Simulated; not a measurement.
# O7SrAl2B2, PBE: a self-consistent calculation at fixed positions

Program: an electronic-structure code (development build), plane waves with its own PAW datasets. The cell is strained, with displaced atoms. It was generated, and needn't be a real material.

## Input

Lengths are in Å, energies in eV and positions fractional. Keys for the starting density, mixing and convergence are left out.

```yaml
crystal:
  lattice:
    - [2.346918, 4.083762, -0.135571]
    - [-2.496638, 4.170203, -0.056544]
    - [-0.078671, -2.931781, 7.998673]
  atoms:
    - { symbol: O, position: [0.4906, 0.48579, 0.487098] }
    - { symbol: O, position: [0.288696, 0.946075, 0.792912] }
    - { symbol: O, position: [0.526829, 0.329527, 0.796394] }
    - { symbol: O, position: [0.914378, 0.537957, 0.775887] }
    - { symbol: O, position: [0.48467, 0.070241, 0.20969] }
    - { symbol: O, position: [0.060654, 0.668006, 0.211767] }
    - { symbol: O, position: [0.66469, 0.463278, 0.194998] }
    - { symbol: Sr, position: [0.984919, 0.984915, 0.988317] }
    - { symbol: Al, position: [0.555203, 0.59265, 0.716255] }
    - { symbol: Al, position: [0.456176, 0.393208, 0.281775] }
    - { symbol: B, position: [0.741827, 0.719742, 0.21548] }
    - { symbol: B, position: [0.249672, 0.301536, 0.773673] }
kpoints:
  mp_grid: { grid: [5, 4, 3], shift: [0.0, 0.0, 0.5] }
magnetization:
  spin_polarized: false
scf:
  occupations: { method: methfessel_paxton, width: 0.0346 }
  lower_state_search: "off"
hamiltonian:
  pseudopotentials: { kind: paw }
  xc: pbe
basis:
  ecutwfc: 420
```

## Result

- Free energy: -8913.8929 eV per cell, -742.8244 eV per atom (its zero depends on the PAW datasets)
- Energy extrapolated to zero smearing: -8913.8929 eV per cell
- Valence electrons: 64
- k-points at the start of the run: 31
- Spin: not polarised

Electrons near each atom are the smooth valence density's integral over a sphere (radii in Å: O 0.95, Sr 1.40, Al 1.40, B 1.15). The spheres may overlap, only waves up to 11 Å⁻¹ are summed, and the values aren't ionic charges.

| Atom | Electrons |
|---|---|
| O 1 | 5.84 |
| O 2 | 5.82 |
| O 3 | 6.02 |
| O 4 | 6.04 |
| O 5 | 5.99 |
| O 6 | 5.94 |
| O 7 | 5.99 |
| Sr 8 | 8.09 |
| Al 9 | 6.01 |
| Al 10 | 7.03 |
| B 11 | 4.48 |
| B 12 | 4.43 |

Long-wave Fourier components of the smooth valence density, as its integral over the cell times exp(-iG·r), in electrons:

| h k l | d, Å | Re | Im |
|---|---|---|---|
| 0 0 1 | 7.925 | 11.5 | 0.23 |
| 0 1 0 | 4.181 | -7.30 | -0.38 |
| 1 1 -1 | 4.093 | -6.67 | -0.45 |
| 1 0 0 | 4.012 | -6.17 | 0.84 |
| 0 1 -1 | 3.989 | 5.93 | -0.07 |
| 0 0 2 | 3.962 | -20.4 | 0.45 |
| 1 0 -1 | 3.946 | 3.97 | -0.90 |
| 1 1 0 | 3.839 | 6.03 | 2.57 |
| 1 1 -2 | 3.464 | 14.7 | -1.60 |
| 0 1 1 | 3.462 | 13.3 | 1.22 |
| 1 0 1 | 3.300 | 13.3 | 3.02 |
| 1 0 -2 | 3.191 | 0.51 | 0.10 |
| 0 1 -2 | 3.157 | 3.37 | -1.36 |
| 1 1 1 | 3.045 | 4.82 | 0.78 |

This state isn't known to be the ground state.
